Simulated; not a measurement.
# Gd2Eu2B3, PBE: a self-consistent calculation at fixed positions

Program: an electronic-structure code (development build), plane waves with its own PAW datasets. The cell is disordered. It was generated, and needn't be a real material.

## Input

Lengths are in Å, energies in eV and positions fractional. Keys for the starting density, mixing and convergence are left out.

```yaml
crystal:
  lattice:
    - [4.798698, -0.601288, -0.63548]
    - [0.291831, 5.926644, -0.522517]
    - [0.129213, -0.38683, 5.195332]
  atoms:
    - { symbol: Gd, position: [0.42529, 0.973121, 0.135665] }
    - { symbol: Gd, position: [0.299629, 0.394753, 0.553527] }
    - { symbol: Eu, position: [0.822447, 0.739691, 0.534621] }
    - { symbol: Eu, position: [0.919537, 0.259257, 0.972378] }
    - { symbol: B, position: [0.461434, 0.491931, 0.043487] }
    - { symbol: B, position: [0.502655, 0.043244, 0.677505] }
    - { symbol: B, position: [0.163054, 0.627653, 0.207285] }
kpoints:
  mp_grid: { grid: [4, 3, 4], shift: [0.0, 0.5, 0.0] }
magnetization:
  spin_polarized: false
scf:
  occupations: { method: methfessel_paxton, width: 0.1992 }
  lower_state_search: "off"
hamiltonian:
  pseudopotentials: { kind: paw }
  xc: pbe
basis:
  ecutwfc: 420
```

## Result

- Free energy: -36634.1993 eV per cell, -5233.4570 eV per atom (its zero depends on the PAW datasets)
- Energy extrapolated to zero smearing: -36634.1045 eV per cell
- Valence electrons: 79
- k-points at the start of the run: 26
- Spin: not polarised

Electrons near each atom are the smooth valence density's integral over a sphere (radii in Å: Gd 1.40, Eu 1.40, B 1.15). The spheres may overlap, only waves up to 11 Å⁻¹ are summed, and the values aren't ionic charges.

| Atom | Electrons |
|---|---|
| Gd 1 | 16.01 |
| Gd 2 | 16.06 |
| Eu 3 | 14.84 |
| Eu 4 | 14.93 |
| B 5 | 2.53 |
| B 6 | 2.55 |
| B 7 | 2.70 |

Long-wave Fourier components of the smooth valence density, as its integral over the cell times exp(-iG·r), in electrons:

| h k l | d, Å | Re | Im |
|---|---|---|---|
| 0 1 0 | 5.861 | -0.59 | -5.82 |
| 0 0 1 | 5.114 | -2.18 | -1.71 |
| 1 0 0 | 4.840 | -3.07 | -4.14 |
| 0 1 -1 | 4.219 | 9.40 | -4.62 |
| 1 -1 0 | 3.887 | 0.25 | 7.70 |
| 1 0 -1 | 3.722 | 5.78 | -5.47 |
| 1 1 0 | 3.594 | -18.9 | 1.22 |
| 0 1 1 | 3.569 | 19.2 | -21.9 |
| 1 0 1 | 3.340 | -4.23 | 9.01 |
| 1 1 -1 | 3.231 | 20.0 | -28.7 |
| 1 -1 1 | 3.131 | -31.6 | 17.3 |
| 1 -1 -1 | 3.059 | -22.7 | -5.78 |
| 0 2 0 | 2.931 | -3.99 | 11.4 |
| 0 2 -1 | 2.749 | 5.49 | 4.37 |

This state isn't known to be the ground state.
